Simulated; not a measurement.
# MgK2H4, r2SCAN: a self-consistent calculation at fixed positions

Program: an electronic-structure code (development build), plane waves with its own PAW datasets. The cell is strained, with displaced atoms. It was generated, and needn't be a real material.

## Input

Lengths are in Å, energies in eV and positions fractional. Keys for the starting density, mixing and convergence are left out.

```yaml
crystal:
  lattice:
    - [-0.001506, 4.174444, 0.013812]
    - [4.167398, -0.001506, 0.020852]
    - [2.047835, 2.063211, -6.944363]
  atoms:
    - { symbol: Mg, position: [0.022633, 0.053941, 0.979704] }
    - { symbol: K, position: [0.328673, 0.38386, 0.283536] }
    - { symbol: K, position: [0.66967, 0.677138, 0.684535] }
    - { symbol: H, position: [0.176178, 0.144582, 0.706357] }
    - { symbol: H, position: [0.874123, 0.844252, 0.287151] }
    - { symbol: H, position: [0.546264, 0.99468, 0.984452] }
    - { symbol: H, position: [0.017572, 0.566835, 0.002173] }
kpoints:
  mp_grid: { grid: [5, 5, 3], shift: [0.0, 0.0, 0.5] }
magnetization:
  spin_polarized: false
scf:
  occupations: { method: gaussian, width: 0.0337 }
  lower_state_search: "off"
hamiltonian:
  pseudopotentials: { kind: paw }
  xc: r2scan
total_charge: -1
basis:
  ecutwfc: 500
```

## Result

- Free energy: -5071.6617 eV per cell, -724.5231 eV per atom (its zero depends on the PAW datasets)
- Energy extrapolated to zero smearing: -5071.6609 eV per cell
- Valence electrons: 33
- k-points at the start of the run: 38
- Spin: not polarised

Electrons near each atom are the smooth valence density's integral over a sphere (radii in Å: Mg 1.40, K 1.40, H 0.66). The spheres may overlap, only waves up to 11 Å⁻¹ are summed, and the values aren't ionic charges.

| Atom | Electrons |
|---|---|
| Mg 1 | 9.03 |
| K 2 | 7.90 |
| K 3 | 7.89 |
| H 4 | 0.64 |
| H 5 | 0.62 |
| H 6 | 0.65 |
| H 7 | 0.66 |

Long-wave Fourier components of the smooth valence density, as its integral over the cell times exp(-iG·r), in electrons:

| h k l | d, Å | Re | Im |
|---|---|---|---|
| 0 0 1 | 6.961 | 5.79 | 0.74 |
| 1 0 0 | 4.006 | 3.02 | -1.18 |
| 0 1 0 | 4.003 | 1.31 | -0.72 |
| 1 0 1 | 3.991 | 0.65 | -1.10 |
| 0 1 1 | 3.981 | 1.95 | -0.45 |
| 0 0 2 | 3.481 | -1.60 | 0.16 |
| 0 1 -1 | 3.116 | 14.3 | -5.81 |
| 1 0 -1 | 3.114 | 15.6 | -2.37 |
| 1 0 2 | 3.093 | 14.7 | 2.85 |
| 0 1 2 | 3.085 | 15.5 | -0.05 |
| 1 -1 0 | 2.950 | 16.5 | 3.00 |
| 1 1 1 | 2.948 | 16.5 | -2.90 |
| 1 1 0 | 2.726 | 0.50 | -1.81 |
| 1 -1 1 | 2.719 | 3.21 | 1.75 |

This state isn't known to be the ground state.
